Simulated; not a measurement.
# Te4Be2, r2SCAN: a self-consistent calculation at fixed positions

Program: an electronic-structure code (development build), plane waves with its own PAW datasets. The cell is a known structure type with other elements put in, then strained and with its atoms displaced. It was generated, and needn't be a real material.

## Input

Lengths are in Å, energies in eV and positions fractional. Keys for the starting density, mixing and convergence are left out.

```yaml
crystal:
  lattice:
    - [-0.143545, -0.05096, 5.540092]
    - [5.673645, 0.047224, -0.144219]
    - [2.952711, 5.048827, -2.889985]
  atoms:
    - { symbol: Te, position: [0.130006, 0.072386, 0.244715] }
    - { symbol: Te, position: [0.850792, 0.906383, 0.725495] }
    - { symbol: Te, position: [0.385037, 0.36762, 0.744181] }
    - { symbol: Te, position: [0.644336, 0.654474, 0.286385] }
    - { symbol: Be, position: [0.256339, 0.004113, 0.998346] }
    - { symbol: Be, position: [0.739553, 0.045168, 0.989316] }
kpoints:
  mp_grid: { grid: [4, 4, 4], shift: [0.5, 0.5, 0.5] }
magnetization:
  spin_polarized: false
scf:
  occupations: { method: fermi_dirac }
  lower_state_search: "off"
hamiltonian:
  pseudopotentials: { kind: paw }
  xc: r2scan
basis:
  ecutwfc: 500
```

## Result

- Free energy: -28164.0439 eV per cell, -4694.0073 eV per atom (its zero depends on the PAW datasets)
- Energy extrapolated to zero smearing: -28163.9680 eV per cell
- Valence electrons: 68
- k-points at the start of the run: 32
- Spin: not polarised

Electrons near each atom are the smooth valence density's integral over a sphere (radii in Å: Te 1.40, Be 1.31). The spheres may overlap, only waves up to 11 Å⁻¹ are summed, and the values aren't ionic charges.

| Atom | Electrons |
|---|---|
| Te 1 | 14.25 |
| Te 2 | 14.04 |
| Te 3 | 14.22 |
| Te 4 | 14.08 |
| Be 5 | 2.43 |
| Be 6 | 2.63 |

Long-wave Fourier components of the smooth valence density, as its integral over the cell times exp(-iG·r), in electrons:

| h k l | d, Å | Re | Im |
|---|---|---|---|
| 0 0 1 | 4.999 | -2.32 | 0.30 |
| 0 1 1 | 4.965 | 10.3 | -6.16 |
| 0 1 0 | 4.896 | 8.71 | 2.13 |
| 1 0 -1 | 4.879 | 2.43 | -0.63 |
| 1 0 0 | 4.805 | -1.26 | 2.55 |
| 1 -1 -1 | 4.064 | 1.37 | -1.11 |
| 1 1 0 | 3.862 | 0.76 | 1.00 |
| 1 -1 -2 | 3.193 | -37.3 | 0.56 |
| 1 -1 0 | 3.115 | 37.1 | -0.61 |
| 1 1 -1 | 3.058 | 37.7 | -0.62 |
| 1 1 1 | 3.054 | -36.0 | 0.53 |
| 0 1 2 | 2.893 | -6.10 | -5.65 |
| 1 0 -2 | 2.878 | 2.32 | 3.27 |
| 0 1 -1 | 2.852 | -3.50 | -0.66 |

This state isn't known to be the ground state.
